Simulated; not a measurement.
# CrS2Li, PBE0: a self-consistent calculation at fixed positions

Program: an electronic-structure code (development build), plane waves with its own PAW datasets. The cell is strained, with displaced atoms. It was generated, and needn't be a real material.

## Input

Lengths are in Å, energies in eV and positions fractional. Keys for the starting density, mixing and convergence are left out.

```yaml
crystal:
  lattice:
    - [1.830397, 3.042966, -0.083242]
    - [-1.746444, 2.994495, -0.068396]
    - [-0.025862, -0.152501, 6.331297]
  atoms:
    - { symbol: Cr, position: [0.977189, 0.991696, 0.005944], spin: 3.0 }
    - { symbol: S, position: [0.280477, 0.343589, 0.224391], spin: 0.0 }
    - { symbol: S, position: [0.543158, 0.654959, 0.742788], spin: 0.0 }
    - { symbol: Li, position: [0.011679, 0.959985, 0.463976], spin: 0.0 }
kpoints:
  mp_grid: { grid: [4, 4, 2], shift: [0, 0, 0] }
magnetization:
  spin_polarized: true
scf:
  occupations: { method: methfessel_paxton, width: 0.1196 }
hamiltonian:
  pseudopotentials: { kind: paw }
  xc: pbe0
basis:
  ecutwfc: 420
```

## Result

The hybrid ran on the mesh above. Its free energy and density were then corrected to a 6×6×3 mesh, by adding the change that a PBE run showed between the two meshes.

- Free energy: -5391.3800 eV per cell, -1347.8450 eV per atom (its zero depends on the PAW datasets)
- Valence electrons: 29
- k-points at the start of the run: 20
- Spin: collinear
- Total spin moment of the cell: about 3.0 μB

Electrons near each atom are the smooth valence density's integral over a sphere (radii in Å: Cr 1.40, S 1.32, Li 1.40). The spheres may overlap, only waves up to 11 Å⁻¹ are summed, and the values aren't ionic charges. The spin moments are the program's own, from other spheres that don't overlap.

| Atom | Electrons | Spin moment, μB |
|---|---|---|
| Cr 1 | 13.03 | 2.90 |
| S 2 | 5.46 | -0.08 |
| S 3 | 5.30 | -0.13 |
| Li 4 | 2.80 | 0.00 |

Long-wave Fourier components of the smooth valence density, as the integral over the cell of the density times exp(-iG·r), in electrons:

| h k l | d, Å | Re | Im |
|---|---|---|---|
| 0 0 1 | 6.325 | 10.6 | -0.92 |
| 0 0 2 | 3.163 | 5.56 | -1.08 |
| 1 0 0 | 3.113 | 8.00 | -0.87 |
| 0 1 0 | 3.040 | 8.10 | 0.93 |
| 1 1 0 | 3.015 | 9.89 | 1.50 |
| 1 0 -1 | 2.829 | 10.0 | 3.60 |
| 1 1 -1 | 2.775 | 2.77 | 0.12 |
| 0 1 -1 | 2.760 | 10.5 | 0.37 |
| 1 0 1 | 2.759 | 4.22 | -1.52 |
| 0 1 1 | 2.720 | 3.38 | -1.07 |
| 1 1 1 | 2.671 | 10.0 | 3.10 |
| 1 0 -2 | 2.255 | 10.4 | 1.47 |
| 1 1 -2 | 2.238 | 8.92 | 1.59 |
| 0 1 -2 | 2.212 | 10.3 | 0.35 |

This state isn't known to be the ground state. The atoms' spin moments are those before the correction to the finer mesh. A hybrid can settle in a wrong state on a partly filled d or f shell, so these values are doubtful.
